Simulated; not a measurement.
# O4ClBi2Dy, r2SCAN: a self-consistent calculation at fixed positions

Program: an electronic-structure code (development build), plane waves with its own PAW datasets. The cell is strained, with displaced atoms. It was generated, and needn't be a real material.

## Input

Lengths are in Å, energies in eV and positions fractional. Keys for the starting density, mixing and convergence are left out.

```yaml
crystal:
  lattice:
    - [3.817102, -0.081928, 0.035739]
    - [-0.081928, 3.926215, 0.003943]
    - [0.082436, 0.009095, 8.758699]
  atoms:
    - { symbol: O, position: [0.510875, 0.993696, 0.839008] }
    - { symbol: O, position: [0.009029, 0.498313, 0.838749] }
    - { symbol: O, position: [0.504728, 0.996458, 0.159856] }
    - { symbol: O, position: [0.002846, 0.496579, 0.158114] }
    - { symbol: Cl, position: [0.99295, 0.001111, 0.502102] }
    - { symbol: Bi, position: [0.510114, 0.504745, 0.717615] }
    - { symbol: Bi, position: [0.498669, 0.493846, 0.280739] }
    - { symbol: Dy, position: [0.007371, 0.992481, 0.002167], spin: 5.0 }
kpoints:
  mp_grid: { grid: [5, 5, 2], shift: [0.5, 0.0, 0.5] }
magnetization:
  spin_polarized: true
scf:
  occupations: { method: gaussian, width: 0.0206 }
hamiltonian:
  pseudopotentials: { kind: paw }
  xc: r2scan
basis:
  ecutwfc: 500
```

## Result

- Free energy: -38805.1495 eV per cell, -4850.6437 eV per atom (its zero depends on the PAW datasets)
- Energy extrapolated to zero smearing: -38805.1495 eV per cell
- Valence electrons: 81
- k-points at the start of the run: 25
- Spin: collinear
- Total spin moment of the cell: about 5.0 μB

Electrons near each atom are the smooth valence density's integral over a sphere (radii in Å: O 0.95, Cl 1.28, Bi 1.40, Dy 1.40). The spheres may overlap, only waves up to 11 Å⁻¹ are summed, and the values aren't ionic charges. The spin moments are the program's own, from other spheres that don't overlap.

| Atom | Electrons | Spin moment, μB |
|---|---|---|
| O 1 | 5.74 | 0.01 |
| O 2 | 5.75 | 0.00 |
| O 3 | 5.75 | 0.01 |
| O 4 | 5.76 | 0.00 |
| Cl 5 | 6.22 | 0.00 |
| Bi 6 | 12.76 | 0.00 |
| Bi 7 | 12.75 | 0.00 |
| Dy 8 | 17.76 | 4.92 |

Long-wave Fourier components of the smooth valence density, as its integral over the cell times exp(-iG·r), in electrons:

| h k l | d, Å | Re | Im |
|---|---|---|---|
| 0 0 1 | 8.758 | 19.2 | -0.09 |
| 0 0 2 | 4.379 | -8.00 | -0.87 |
| 0 1 0 | 3.924 | -0.12 | 0.72 |
| 1 0 0 | 3.814 | -0.06 | 0.19 |
| 0 1 1 | 3.584 | 12.6 | 0.63 |
| 0 1 -1 | 3.577 | 14.1 | 0.95 |
| 1 0 1 | 3.521 | 12.7 | -0.94 |
| 1 0 -1 | 3.473 | 13.9 | -0.81 |
| 0 1 2 | 2.926 | 29.8 | 0.34 |
| 0 0 3 | 2.919 | -0.20 | -0.59 |
| 0 1 -2 | 2.918 | 29.5 | 0.79 |
| 1 0 2 | 2.903 | 29.8 | -1.17 |
| 1 0 -2 | 2.849 | 28.8 | -0.51 |
| 1 -1 0 | 2.795 | 12.1 | -0.26 |

This state isn't known to be the ground state. An open f shell has many self-consistent states, and a run often ends in a higher one.
